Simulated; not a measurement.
# Na2KF6Rh, r2SCAN: a self-consistent calculation at fixed positions

Program: an electronic-structure code (development build), plane waves with its own PAW datasets. The cell is a crystal's, with a point defect. It was generated, and needn't be a real material.

## Input

Lengths are in Å, energies in eV and positions fractional. Keys for the starting density, mixing and convergence are left out.

```yaml
crystal:
  lattice:
    - [0.011229, 4.103842, 4.063031]
    - [4.09976, 0.005715, 4.068545]
    - [4.106694, 4.11629, -0.001219]
  atoms:
    - { symbol: Na, position: [0.267666, 0.240753, 0.230249] }
    - { symbol: K, position: [0.721308, 0.75458, 0.766028] }
    - { symbol: F, position: [0.747907, 0.265391, 0.231851] }
    - { symbol: F, position: [0.241763, 0.750661, 0.240167] }
    - { symbol: F, position: [0.249615, 0.739984, 0.746486] }
    - { symbol: F, position: [0.745458, 0.20224, 0.755381] }
    - { symbol: F, position: [0.274825, 0.193308, 0.747674] }
    - { symbol: F, position: [0.787577, 0.781567, 0.211754] }
    - { symbol: Rh, position: [0.042145, 0.976845, 0.99904] }
    - { symbol: Na, position: [0.494598, 0.51866, 0.490438] }
kpoints:
  mp_grid: { grid: [4, 4, 4], shift: [0.5, 0.5, 0.0] }
magnetization:
  spin_polarized: false
scf:
  occupations: { method: fermi_dirac }
  lower_state_search: "off"
hamiltonian:
  pseudopotentials: { kind: paw }
  xc: r2scan
basis:
  ecutwfc: 500
```

## Result

- Free energy: -15800.0046 eV per cell, -1580.0005 eV per atom (its zero depends on the PAW datasets)
- Energy extrapolated to zero smearing: -15800.0044 eV per cell
- Valence electrons: 86
- k-points at the start of the run: 32
- Spin: not polarised

Electrons near each atom are the smooth valence density's integral over a sphere (radii in Å: Na 1.40, K 1.40, F 0.96, Rh 1.40). The spheres may overlap, only waves up to 11 Å⁻¹ are summed, and the values aren't ionic charges.

| Atom | Electrons |
|---|---|
| Na 1 | 8.07 |
| K 2 | 7.85 |
| F 3 | 6.70 |
| F 4 | 6.83 |
| F 5 | 6.74 |
| F 6 | 6.71 |
| F 7 | 6.83 |
| F 8 | 6.82 |
| Rh 9 | 17.08 |
| Na 10 | 8.90 |

Long-wave Fourier components of the smooth valence density, as its integral over the cell times exp(-iG·r), in electrons:

| h k l | d, Å | Re | Im |
|---|---|---|---|
| 0 0 1 | 4.731 | 10.2 | -0.83 |
| 1 1 1 | 4.729 | 6.67 | -0.77 |
| 0 1 0 | 4.720 | 10.9 | 2.56 |
| 1 0 0 | 4.712 | 3.90 | -4.62 |
| 1 0 1 | 4.107 | 18.5 | -3.77 |
| 0 1 1 | 4.098 | 18.4 | 4.90 |
| 1 1 0 | 4.066 | 19.3 | 0.90 |
| 1 1 2 | 2.907 | 17.5 | -2.08 |
| 1 -1 0 | 2.894 | 15.8 | -5.18 |
| 0 1 -1 | 2.892 | 18.1 | -1.67 |
| 1 2 1 | 2.888 | 17.6 | 2.65 |
| 2 1 1 | 2.887 | 17.3 | -2.80 |
| 1 0 -1 | 2.885 | 17.3 | 1.26 |
| 1 0 2 | 2.478 | 3.31 | -1.05 |

This state isn't known to be the ground state.
